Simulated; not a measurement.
# Nb2Se4K2Sc2S4, r2SCAN: a self-consistent calculation at fixed positions

Program: an electronic-structure code (development build), plane waves with its own PAW datasets. The cell is a stack of two films. It was generated, and needn't be a real material.

## Input

Lengths are in Å, energies in eV and positions fractional. Keys for the starting density, mixing and convergence are left out.

```yaml
crystal:
  lattice:
    - [3.600921, 0.000252, 0.021008]
    - [-1.800677, -3.158214, -0.004625]
    - [0.162642, -0.052554, 28.211678]
  atoms:
    - { symbol: Nb, position: [0.188653, 0.316412, 0.176324] }
    - { symbol: Nb, position: [0.517577, 0.980027, 0.378616] }
    - { symbol: Se, position: [0.830112, 0.622522, 0.121681] }
    - { symbol: Se, position: [0.151946, 0.29528, 0.324149] }
    - { symbol: Se, position: [0.49751, 0.96108, 0.026149] }
    - { symbol: Se, position: [0.856162, 0.661085, 0.228986] }
    - { symbol: K, position: [0.169717, 0.611356, 0.467574] }
    - { symbol: K, position: [0.477514, 0.279602, 0.750079] }
    - { symbol: Sc, position: [0.829814, 0.951406, 0.608755] }
    - { symbol: Sc, position: [0.166523, 0.623189, 0.891172] }
    - { symbol: S, position: [0.158357, 0.607114, 0.663118] }
    - { symbol: S, position: [0.486468, 0.269353, 0.947793] }
    - { symbol: S, position: [0.495847, 0.280228, 0.554258] }
    - { symbol: S, position: [0.825515, 0.949632, 0.839578] }
kpoints:
  mp_grid: { grid: [6, 6, 1], shift: [0.0, 0.0, 0.5] }
magnetization:
  spin_polarized: false
scf:
  occupations: { method: fermi_dirac }
  lower_state_search: "off"
hamiltonian:
  pseudopotentials: { kind: paw }
  xc: r2scan
basis:
  ecutwfc: 500
```

## Result

- Free energy: -42043.5985 eV per cell, -3003.1142 eV per atom (its zero depends on the PAW datasets)
- Energy extrapolated to zero smearing: -42043.4976 eV per cell
- Valence electrons: 154
- k-points at the start of the run: 20
- Spin: not polarised

Electrons near each atom are the smooth valence density's integral over a sphere (radii in Å: Nb 1.40, Se 1.40, K 1.40, Sc 1.40, S 1.32). The spheres may overlap, only waves up to 11 Å⁻¹ are summed, and the values aren't ionic charges.

| Atom | Electrons |
|---|---|
| Nb 1 | 11.41 |
| Nb 2 | 11.17 |
| Se 3 | 15.16 |
| Se 4 | 15.11 |
| Se 5 | 14.58 |
| Se 6 | 15.23 |
| K 7 | 7.93 |
| K 8 | 7.85 |
| Sc 9 | 9.53 |
| Sc 10 | 9.56 |
| S 11 | 5.43 |
| S 12 | 5.33 |
| S 13 | 5.42 |
| S 14 | 5.46 |

Long-wave Fourier components of the smooth valence density, as its integral over the cell times exp(-iG·r), in electrons:

| h k l | d, Å | Re | Im |
|---|---|---|---|
| 0 0 1 | 28.210 | 9.96 | -29.2 |
| 0 0 2 | 14.105 | -8.42 | -6.34 |
| 0 0 3 | 9.403 | 2.08 | 6.67 |
| 0 0 4 | 7.053 | -17.5 | 0.66 |
| 0 0 5 | 5.642 | 9.19 | 7.39 |
| 0 0 6 | 4.702 | 7.67 | -10.1 |
| 0 0 7 | 4.030 | -3.41 | -24.0 |
| 0 0 8 | 3.526 | 18.7 | 7.71 |
| 0 1 0 | 3.158 | -6.21 | 5.38 |
| 0 1 1 | 3.140 | -0.70 | 20.3 |
| 0 1 -1 | 3.137 | -4.27 | -2.06 |
| 0 0 9 | 3.135 | 20.0 | -15.7 |
| 1 -1 0 | 3.128 | -3.17 | -2.94 |
| 1 0 0 | 3.128 | 4.46 | -1.81 |

This state isn't known to be the ground state.
